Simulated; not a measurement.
# Cs3Ge3Te4Ir2, PBE: a self-consistent calculation at fixed positions

Program: an electronic-structure code (development build), plane waves with its own PAW datasets. The cell is a stack of two films. It was generated, and needn't be a real material.

## Input

Lengths are in Å, energies in eV and positions fractional. Keys for the starting density, mixing and convergence are left out.

```yaml
crystal:
  lattice:
    - [4.106483, -0.018144, -0.037657]
    - [0.025277, -5.759356, -0.03871]
    - [-0.151095, 0.11149, 16.871732]
  atoms:
    - { symbol: Cs, position: [0.091199, 0.883263, 0.085909] }
    - { symbol: Cs, position: [0.021596, 0.341897, 0.28035] }
    - { symbol: Cs, position: [0.163648, 0.917231, 0.495207] }
    - { symbol: Ge, position: [0.611782, 0.332242, 0.096285] }
    - { symbol: Ge, position: [0.582082, 0.870891, 0.310529] }
    - { symbol: Ge, position: [0.526107, 0.351253, 0.488946] }
    - { symbol: Te, position: [0.662098, 0.961252, 0.705052] }
    - { symbol: Te, position: [0.172859, 0.017706, 0.891383] }
    - { symbol: Te, position: [0.162514, 0.470343, 0.759042] }
    - { symbol: Te, position: [0.628393, 0.466988, 0.947352] }
    - { symbol: Ir, position: [0.17848, 0.241041, 0.651655] }
    - { symbol: Ir, position: [0.635683, 0.264331, 0.833751] }
kpoints:
  mp_grid: { grid: [5, 3, 1], shift: [0.5, 0.0, 0.5] }
magnetization:
  spin_polarized: false
scf:
  occupations: { method: fermi_dirac }
  lower_state_search: "off"
hamiltonian:
  pseudopotentials: { kind: paw }
  xc: pbe
basis:
  ecutwfc: 420
```

## Result

- Free energy: -81681.4684 eV per cell, -6806.7890 eV per atom (its zero depends on the PAW datasets)
- Energy extrapolated to zero smearing: -81681.3042 eV per cell
- Valence electrons: 167
- k-points at the start of the run: 8
- Spin: not polarised

Electrons near each atom are the smooth valence density's integral over a sphere (radii in Å: Cs 1.40, Ge 1.40, Te 1.40, Ir 1.40). The spheres may overlap, only waves up to 11 Å⁻¹ are summed, and the values aren't ionic charges.

| Atom | Electrons |
|---|---|
| Cs 1 | 6.73 |
| Cs 2 | 6.69 |
| Cs 3 | 6.73 |
| Ge 4 | 12.66 |
| Ge 5 | 12.49 |
| Ge 6 | 12.48 |
| Te 7 | 14.03 |
| Te 8 | 14.12 |
| Te 9 | 14.45 |
| Te 10 | 14.42 |
| Ir 11 | 16.07 |
| Ir 12 | 16.39 |

Long-wave Fourier components of the smooth valence density, as its integral over the cell times exp(-iG·r), in electrons:

| h k l | d, Å | Re | Im |
|---|---|---|---|
| 0 0 1 | 16.869 | 11.8 | 38.9 |
| 0 0 2 | 8.434 | -13.1 | 11.3 |
| 0 1 0 | 5.759 | 1.44 | -42.2 |
| 0 0 3 | 5.623 | 1.48 | -5.68 |
| 0 1 -1 | 5.472 | -33.0 | -4.31 |
| 0 1 1 | 5.428 | 14.8 | -4.50 |
| 0 1 -2 | 4.785 | -4.53 | -2.47 |
| 0 1 2 | 4.727 | -15.9 | -1.20 |
| 0 0 4 | 4.217 | 0.61 | -1.29 |
| 1 0 0 | 4.106 | -23.5 | 3.35 |
| 0 1 -3 | 4.050 | 11.3 | 7.35 |
| 1 0 -1 | 4.006 | -13.4 | 5.59 |
| 0 1 3 | 3.997 | 8.25 | 24.5 |
| 1 0 1 | 3.973 | 11.4 | 18.0 |

This state isn't known to be the ground state.
